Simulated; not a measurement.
# Cs2N2O5, PBE: a self-consistent calculation at fixed positions

Program: an electronic-structure code (development build), plane waves with its own PAW datasets. The cell is a crystal's, with a point defect. It was generated, and needn't be a real material.

## Input

Lengths are in Å, energies in eV and positions fractional. Keys for the starting density, mixing and convergence are left out.

```yaml
crystal:
  lattice:
    - [5.863685, 0.018094, 0.166445]
    - [0.015943, 5.14461, 0.006829]
    - [0.14195, 0.00661, 5.025362]
  atoms:
    - { symbol: Cs, position: [0.997242, 0.502335, 0.596337] }
    - { symbol: Cs, position: [0.495144, 0.995885, 0.416748] }
    - { symbol: "N", position: [0.003769, 0.98847, 0.0001] }
    - { symbol: "N", position: [0.510307, 0.495922, 0.997818] }
    - { symbol: O, position: [0.180799, 0.990939, 0.878128] }
    - { symbol: O, position: [0.683335, 0.499499, 0.107305] }
    - { symbol: O, position: [0.332618, 0.499271, 0.126561] }
    - { symbol: O, position: [0.000321, 0.00295, 0.242244] }
    - { symbol: O, position: [0.506974, 0.496356, 0.754722] }
kpoints:
  mp_grid: { grid: [3, 4, 4], shift: [0.5, 0.5, 0.0] }
magnetization:
  spin_polarized: false
scf:
  occupations: { method: cold, width: 0.0132 }
  lower_state_search: "off"
hamiltonian:
  pseudopotentials: { kind: paw }
  xc: pbe
basis:
  ecutwfc: 420
```

## Result

- Free energy: -14941.7583 eV per cell, -1660.1954 eV per atom (its zero depends on the PAW datasets)
- Energy extrapolated to zero smearing: -14941.7583 eV per cell
- Valence electrons: 58
- k-points at the start of the run: 24
- Spin: not polarised

Electrons near each atom are the smooth valence density's integral over a sphere (radii in Å: Cs 1.40, N 1.02, O 0.95). The spheres may overlap, only waves up to 11 Å⁻¹ are summed, and the values aren't ionic charges.

| Atom | Electrons |
|---|---|
| Cs 1 | 6.72 |
| Cs 2 | 6.72 |
| N 3 | 6.47 |
| N 4 | 7.40 |
| O 5 | 6.15 |
| O 6 | 6.17 |
| O 7 | 6.14 |
| O 8 | 6.06 |
| O 9 | 6.09 |

Long-wave Fourier components of the smooth valence density, as its integral over the cell times exp(-iG·r), in electrons:

| h k l | d, Å | Re | Im |
|---|---|---|---|
| 1 0 0 | 5.857 | -2.47 | -4.46 |
| 0 1 0 | 5.144 | -5.33 | 0.49 |
| 0 0 1 | 5.019 | 10.6 | -3.02 |
| 1 0 1 | 3.922 | 1.31 | -3.11 |
| 1 1 0 | 3.877 | 15.2 | -4.99 |
| 1 -1 0 | 3.853 | 14.7 | -5.93 |
| 1 0 -1 | 3.709 | -3.75 | -1.53 |
| 0 1 1 | 3.597 | -3.80 | -4.04 |
| 0 1 -1 | 3.588 | -3.40 | 4.44 |
| 1 1 1 | 3.128 | 19.4 | -4.42 |
| 1 -1 1 | 3.110 | 19.7 | -5.63 |
| 1 1 -1 | 3.011 | 13.0 | -1.60 |
| 1 -1 -1 | 3.006 | 12.0 | -2.12 |
| 2 0 0 | 2.928 | 12.0 | -3.14 |

This state isn't known to be the ground state.
